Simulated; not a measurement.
# Rh3La, PBE: a self-consistent calculation at fixed positions

Program: an electronic-structure code (development build), plane waves with its own PAW datasets. The cell is a known structure type with other elements put in, at an estimated volume. It was generated, and needn't be a real material.

## Input

Lengths are in Å, energies in eV and positions fractional. Keys for the starting density, mixing and convergence are left out.

```yaml
crystal:
  lattice:
    - [4.224879, 0.0, 0.0]
    - [0.0, 4.224879, 0.0]
    - [0.0, 0.0, 4.224879]
  atoms:
    - { symbol: Rh, position: [0.0, 0.5, 0.5] }
    - { symbol: Rh, position: [0.5, 0.0, 0.5] }
    - { symbol: Rh, position: [0.5, 0.5, 0.0] }
    - { symbol: La, position: [0.0, 0.0, 0.0] }
kpoints:
  mp_grid: { grid: [4, 4, 4], shift: [0.0, 0.0, 0.0] }
magnetization:
  spin_polarized: false
scf:
  occupations: { method: fermi_dirac }
  lower_state_search: "off"
hamiltonian:
  pseudopotentials: { kind: paw }
  xc: pbe
basis:
  ecutwfc: 420
```

## Result

- Free energy: -25459.9967 eV per cell, -6364.9992 eV per atom (its zero depends on the PAW datasets)
- Energy extrapolated to zero smearing: -25459.9168 eV per cell
- Valence electrons: 62
- k-points at the start of the run: 10
- Spin: not polarised

Electrons near each atom are the smooth valence density's integral over a sphere (radii in Å: Rh 1.40, La 1.40). The spheres may overlap, only waves up to 11 Å⁻¹ are summed, and the values aren't ionic charges.

| Atom | Electrons |
|---|---|
| Rh 1 | 16.10 |
| Rh 2 | 16.10 |
| Rh 3 | 16.10 |
| La 4 | 8.45 |

Long-wave Fourier components of the smooth valence density, as the integral over the cell of the density times exp(-iG·r), in electrons:

| h k l | d, Å | Re | Im |
|---|---|---|---|
| 0 0 1 | 4.225 | -6.93 | 0.00 |
| 0 1 0 | 4.225 | -6.93 | 0.00 |
| 1 0 0 | 4.225 | -6.93 | 0.00 |
| 0 1 1 | 2.987 | -6.66 | 0.00 |
| 0 1 -1 | 2.987 | -6.66 | 0.00 |
| 1 0 1 | 2.987 | -6.66 | 0.00 |
| 1 0 -1 | 2.987 | -6.66 | 0.00 |
| 1 1 0 | 2.987 | -6.66 | 0.00 |
| 1 -1 0 | 2.987 | -6.66 | 0.00 |
| 1 1 1 | 2.439 | 28.7 | 0.00 |
| 1 1 -1 | 2.439 | 28.7 | 0.00 |
| 1 -1 1 | 2.439 | 28.7 | 0.00 |
| 1 -1 -1 | 2.439 | 28.7 | 0.00 |
| 0 0 2 | 2.112 | 23.4 | 0.00 |

This state isn't known to be the ground state.
